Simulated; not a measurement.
# Cl4O10In2, r2SCAN: a self-consistent calculation at fixed positions

Program: an electronic-structure code (development build), plane waves with its own PAW datasets. The cell is a known structure type with other elements put in, then strained and with its atoms displaced. It was generated, and needn't be a real material.

## Input

Lengths are in Å, energies in eV and positions fractional. Keys for the starting density, mixing and convergence are left out.

```yaml
crystal:
  lattice:
    - [-0.136802, 5.537889, -0.141286]
    - [7.535952, -2.964036, 0.400932]
    - [-0.226672, 0.138277, -5.465855]
  atoms:
    - { symbol: Cl, position: [0.385002, 0.338758, 0.750278] }
    - { symbol: Cl, position: [0.616576, 0.667129, 0.251952] }
    - { symbol: Cl, position: [0.054943, 0.665672, 0.745378] }
    - { symbol: Cl, position: [0.944569, 0.333518, 0.250698] }
    - { symbol: O, position: [0.582141, 0.001677, 0.469525] }
    - { symbol: O, position: [0.42282, 0.998713, 0.979012] }
    - { symbol: O, position: [0.257589, 0.193473, 0.334691] }
    - { symbol: O, position: [0.731042, 0.805495, 0.825023] }
    - { symbol: O, position: [0.069424, 0.811093, 0.332825] }
    - { symbol: O, position: [0.930708, 0.19153, 0.826711] }
    - { symbol: In, position: [0.69225, 0.00214, 0.782188] }
    - { symbol: In, position: [0.317995, 0.997889, 0.283093] }
    - { symbol: O, position: [0.732607, 0.505647, 0.522125] }
    - { symbol: O, position: [0.264796, 0.491143, 0.029505] }
    - { symbol: O, position: [0.23328, 0.499106, 0.527677] }
    - { symbol: O, position: [0.772668, 0.509608, 0.02999] }
kpoints:
  mp_grid: { grid: [4, 3, 4], shift: [0.0, 0.5, 0.5] }
magnetization:
  spin_polarized: false
scf:
  occupations: { method: fermi_dirac, width: 0.0926 }
  lower_state_search: "off"
hamiltonian:
  pseudopotentials: { kind: paw }
  xc: r2scan
basis:
  ecutwfc: 500
```

## Result

- Free energy: -21192.3059 eV per cell, -1324.5191 eV per atom (its zero depends on the PAW datasets)
- Energy extrapolated to zero smearing: -21192.1368 eV per cell
- Valence electrons: 114
- k-points at the start of the run: 24
- Spin: not polarised

Electrons near each atom are the smooth valence density's integral over a sphere (radii in Å: Cl 1.28, O 0.95, In 1.40). The spheres may overlap, only waves up to 11 Å⁻¹ are summed, and the values aren't ionic charges.

| Atom | Electrons |
|---|---|
| Cl 1 | 5.80 |
| Cl 2 | 5.80 |
| Cl 3 | 5.80 |
| Cl 4 | 5.80 |
| O 5 | 5.83 |
| O 6 | 5.94 |
| O 7 | 5.60 |
| O 8 | 5.62 |
| O 9 | 5.73 |
| O 10 | 5.80 |
| In 11 | 14.18 |
| In 12 | 14.19 |
| O 13 | 5.25 |
| O 14 | 5.27 |
| O 15 | 5.25 |
| O 16 | 5.25 |

Long-wave Fourier components of the smooth valence density, as its integral over the cell times exp(-iG·r), in electrons:

| h k l | d, Å | Re | Im |
|---|---|---|---|
| 0 1 0 | 7.441 | 7.65 | 0.27 |
| 0 0 1 | 5.446 | -0.78 | -0.39 |
| 1 -1 0 | 5.264 | -6.08 | 0.85 |
| 1 0 0 | 5.103 | -6.24 | 0.41 |
| 0 1 -1 | 4.581 | -0.11 | -0.02 |
| 0 1 1 | 4.229 | 0.02 | -0.36 |
| 1 -1 1 | 3.935 | -20.2 | 6.19 |
| 1 -2 0 | 3.783 | -23.3 | 0.36 |
| 1 0 1 | 3.752 | -19.0 | 5.64 |
| 0 2 0 | 3.721 | 23.7 | -0.14 |
| 1 0 -1 | 3.696 | 18.5 | 4.76 |
| 1 -1 -1 | 3.651 | 19.3 | 4.54 |
| 1 1 0 | 3.608 | -21.3 | 0.03 |
| 1 -2 1 | 3.257 | -24.4 | -2.28 |

This state isn't known to be the ground state.
